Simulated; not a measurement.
# PbP, PBEsol with spin-orbit coupling: a self-consistent calculation at fixed positions

Program: an electronic-structure code (development build), plane waves with its own PAW datasets. The cell is a known structure type with other elements put in, at an estimated volume. It was generated, and needn't be a real material.

## Input

Lengths are in Å, energies in eV and positions fractional. Keys for the starting density, mixing and convergence are left out.

```yaml
crystal:
  lattice:
    - [3.688061, 0.0, 0.0]
    - [0.0, 3.688061, 0.0]
    - [0.0, 0.0, 3.688061]
  atoms:
    - { symbol: Pb, position: [0.0, 0.0, 0.0] }
    - { symbol: P, position: [0.5, 0.5, 0.5] }
kpoints:
  mp_grid: { grid: [5, 5, 5], shift: [0.0, 0.0, 0.0] }
magnetization:
  noncollinear: true
  spin_orbit: true
scf:
  occupations: { method: fermi_dirac }
hamiltonian:
  pseudopotentials: { kind: paw_fr }
  xc: pbesol
basis:
  ecutwfc: 420
```

## Result

- Free energy: -12531.8798 eV per cell, -6265.9399 eV per atom (its zero depends on the PAW datasets)
- Energy extrapolated to zero smearing: -12531.8693 eV per cell
- Valence electrons: 19
- k-points at the start of the run: 10
- Spin: spinor wavefunctions, with every site's spin moment under 0.01 μB

Electrons near each atom are the smooth valence density's integral over a sphere (radii in Å: Pb 1.40, P 1.39). The spheres may overlap, only waves up to 11 Å⁻¹ are summed, and the values aren't ionic charges.

| Atom | Electrons |
|---|---|
| Pb 1 | 11.91 |
| P 2 | 4.02 |

Long-wave Fourier components of the smooth valence density, as its integral over the cell times exp(-iG·r), in electrons:

| h k l | d, Å | Re | Im |
|---|---|---|---|
| 0 0 1 | 3.688 | 6.46 | 0.00 |
| 0 1 0 | 3.688 | 6.46 | 0.00 |
| 1 0 0 | 3.688 | 6.46 | 0.00 |
| 0 1 1 | 2.608 | 7.49 | 0.00 |
| 0 1 -1 | 2.608 | 7.49 | 0.00 |
| 1 0 1 | 2.608 | 7.49 | 0.00 |
| 1 0 -1 | 2.608 | 7.49 | 0.00 |
| 1 1 0 | 2.608 | 7.49 | 0.00 |
| 1 -1 0 | 2.608 | 7.49 | 0.00 |
| 1 1 1 | 2.129 | 4.34 | 0.00 |
| 1 1 -1 | 2.129 | 4.34 | 0.00 |
| 1 -1 1 | 2.129 | 4.34 | 0.00 |
| 1 -1 -1 | 2.129 | 4.34 | 0.00 |
| 0 0 2 | 1.844 | 3.74 | 0.00 |

This state isn't known to be the ground state.
